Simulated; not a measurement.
# CdCrF6, r2SCAN: a self-consistent calculation at fixed positions

Program: an electronic-structure code (development build), plane waves with its own PAW datasets. The cell is strained, with displaced atoms. It was generated, and needn't be a real material.

## Input

Lengths are in Å, energies in eV and positions fractional. Keys for the starting density, mixing and convergence are left out.

```yaml
crystal:
  lattice:
    - [2.384635, 4.484693, 0.030771]
    - [-2.561658, 4.586897, -0.020148]
    - [0.105485, -3.018265, 4.671651]
  atoms:
    - { symbol: Cd, position: [0.475541, 0.471872, 0.480232] }
    - { symbol: Cr, position: [0.994353, 0.020055, 0.980787] }
    - { symbol: F, position: [0.194932, 0.646487, 0.76269] }
    - { symbol: F, position: [0.933784, 0.209747, 0.77777] }
    - { symbol: F, position: [0.630626, 0.938283, 0.79878] }
    - { symbol: F, position: [0.772894, 0.36337, 0.219085] }
    - { symbol: F, position: [0.088254, 0.739833, 0.238115] }
    - { symbol: F, position: [0.396797, 0.127966, 0.246582] }
kpoints:
  mp_grid: { grid: [5, 4, 4], shift: [0.0, 0.0, 0.5] }
magnetization:
  spin_polarized: true
scf:
  occupations: { method: fermi_dirac, width: 0.0141 }
hamiltonian:
  pseudopotentials: { kind: paw }
  xc: r2scan
basis:
  ecutwfc: 500
```

## Result

- Free energy: -16510.5689 eV per cell, -2063.8211 eV per atom (its zero depends on the PAW datasets)
- Energy extrapolated to zero smearing: -16510.5689 eV per cell
- Valence electrons: 76
- k-points at the start of the run: 40
- Spin: collinear
- Total spin moment of the cell: about 2.0 μB

Electrons near each atom are the smooth valence density's integral over a sphere (radii in Å: Cd 1.40, Cr 1.40, F 0.96). The spheres may overlap, only waves up to 11 Å⁻¹ are summed, and the values aren't ionic charges. The spin moments are the program's own, from other spheres that don't overlap.

| Atom | Electrons | Spin moment, μB |
|---|---|---|
| Cd 1 | 19.29 | -0.01 |
| Cr 2 | 15.27 | 1.51 |
| F 3 | 6.79 | 0.00 |
| F 4 | 6.79 | 0.01 |
| F 5 | 6.72 | 0.05 |
| F 6 | 6.75 | -0.01 |
| F 7 | 6.73 | -0.02 |
| F 8 | 6.87 | 0.01 |

Long-wave Fourier components of the smooth valence density, as its integral over the cell times exp(-iG·r), in electrons:

| h k l | d, Å | Re | Im |
|---|---|---|---|
| 0 0 1 | 4.675 | 0.16 | -1.12 |
| 1 1 -1 | 4.309 | -3.94 | -6.62 |
| 0 1 0 | 4.191 | -1.48 | -5.74 |
| 1 0 0 | 4.105 | -0.21 | -1.73 |
| 1 1 0 | 3.812 | 26.9 | 8.74 |
| 0 1 -1 | 3.764 | 30.0 | -5.43 |
| 1 0 -1 | 3.615 | 27.1 | -0.59 |
| 1 1 -2 | 2.769 | 19.8 | -3.25 |
| 1 0 1 | 2.735 | 19.1 | 8.69 |
| 0 1 1 | 2.723 | 17.9 | 6.04 |
| 1 2 -1 | 2.626 | 5.07 | 1.70 |
| 2 1 -1 | 2.533 | 6.68 | 3.81 |
| 1 -1 0 | 2.471 | 4.94 | 0.38 |
| 1 1 1 | 2.388 | -3.27 | -3.98 |

This state isn't known to be the ground state.
